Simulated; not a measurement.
# BaTiSi2O6, r2SCAN: a self-consistent calculation at fixed positions

Program: an electronic-structure code (development build), plane waves with its own PAW datasets. The cell is a known structure type with other elements put in, then strained and with its atoms displaced. It was generated, and needn't be a real material.

## Input

Lengths are in Å, energies in eV and positions fractional. Keys for the starting density, mixing and convergence are left out.

```yaml
crystal:
  lattice:
    - [2.65637, 4.672211, -0.044009]
    - [-2.593386, 4.635847, 0.010985]
    - [-2.674205, 1.512416, 5.872377]
  atoms:
    - { symbol: Ba, position: [0.997402, 0.991741, 0.004603] }
    - { symbol: Ti, position: [0.499559, 0.000207, 0.503378] }
    - { symbol: Si, position: [0.770013, 0.463698, 0.29918] }
    - { symbol: Si, position: [0.238246, 0.525195, 0.704244] }
    - { symbol: O, position: [0.073954, 0.289522, 0.29011] }
    - { symbol: O, position: [0.638737, 0.787114, 0.288505] }
    - { symbol: O, position: [0.581563, 0.340968, 0.291968] }
    - { symbol: O, position: [0.927431, 0.70875, 0.716291] }
    - { symbol: O, position: [0.359776, 0.218083, 0.705608] }
    - { symbol: O, position: [0.424535, 0.657786, 0.706323] }
kpoints:
  mp_grid: { grid: [4, 5, 3], shift: [0.0, 0.5, 0.5] }
magnetization:
  spin_polarized: false
scf:
  occupations: { method: fermi_dirac, width: 0.0951 }
  lower_state_search: "off"
hamiltonian:
  pseudopotentials: { kind: paw }
  xc: r2scan
basis:
  ecutwfc: 500
```

## Result

- Free energy: -13165.2976 eV per cell, -1316.5298 eV per atom (its zero depends on the PAW datasets)
- Energy extrapolated to zero smearing: -13165.1669 eV per cell
- Valence electrons: 66
- k-points at the start of the run: 31
- Spin: not polarised

Electrons near each atom are the smooth valence density's integral over a sphere (radii in Å: Ba 1.40, Ti 1.40, Si 1.40, O 0.95). The spheres may overlap, only waves up to 11 Å⁻¹ are summed, and the values aren't ionic charges.

| Atom | Electrons |
|---|---|
| Ba 1 | 7.30 |
| Ti 2 | 11.35 |
| Si 3 | 9.06 |
| Si 4 | 8.93 |
| O 5 | 6.03 |
| O 6 | 5.99 |
| O 7 | 5.97 |
| O 8 | 5.99 |
| O 9 | 6.04 |
| O 10 | 5.95 |

Long-wave Fourier components of the smooth valence density, as its integral over the cell times exp(-iG·r), in electrons:

| h k l | d, Å | Re | Im |
|---|---|---|---|
| 0 0 1 | 5.849 | -13.1 | 0.00 |
| 1 1 0 | 4.506 | -10.2 | 0.35 |
| 1 0 0 | 4.425 | -9.72 | 0.17 |
| 0 1 1 | 4.416 | -10.1 | 0.43 |
| 1 0 -1 | 4.109 | 4.49 | 0.67 |
| 1 1 1 | 4.099 | 4.52 | 0.13 |
| 0 1 0 | 4.012 | 4.34 | 0.06 |
| 1 1 -1 | 3.203 | 21.7 | 0.71 |
| 0 1 2 | 3.180 | 21.7 | -0.55 |
| 1 0 1 | 3.141 | 22.2 | -0.01 |
| 0 0 2 | 2.925 | -14.9 | -0.50 |
| 1 0 -2 | 2.819 | 5.16 | -0.95 |
| 1 1 2 | 2.793 | 5.04 | 0.26 |
| 0 1 -1 | 2.759 | 5.13 | 0.64 |

This state isn't known to be the ground state.
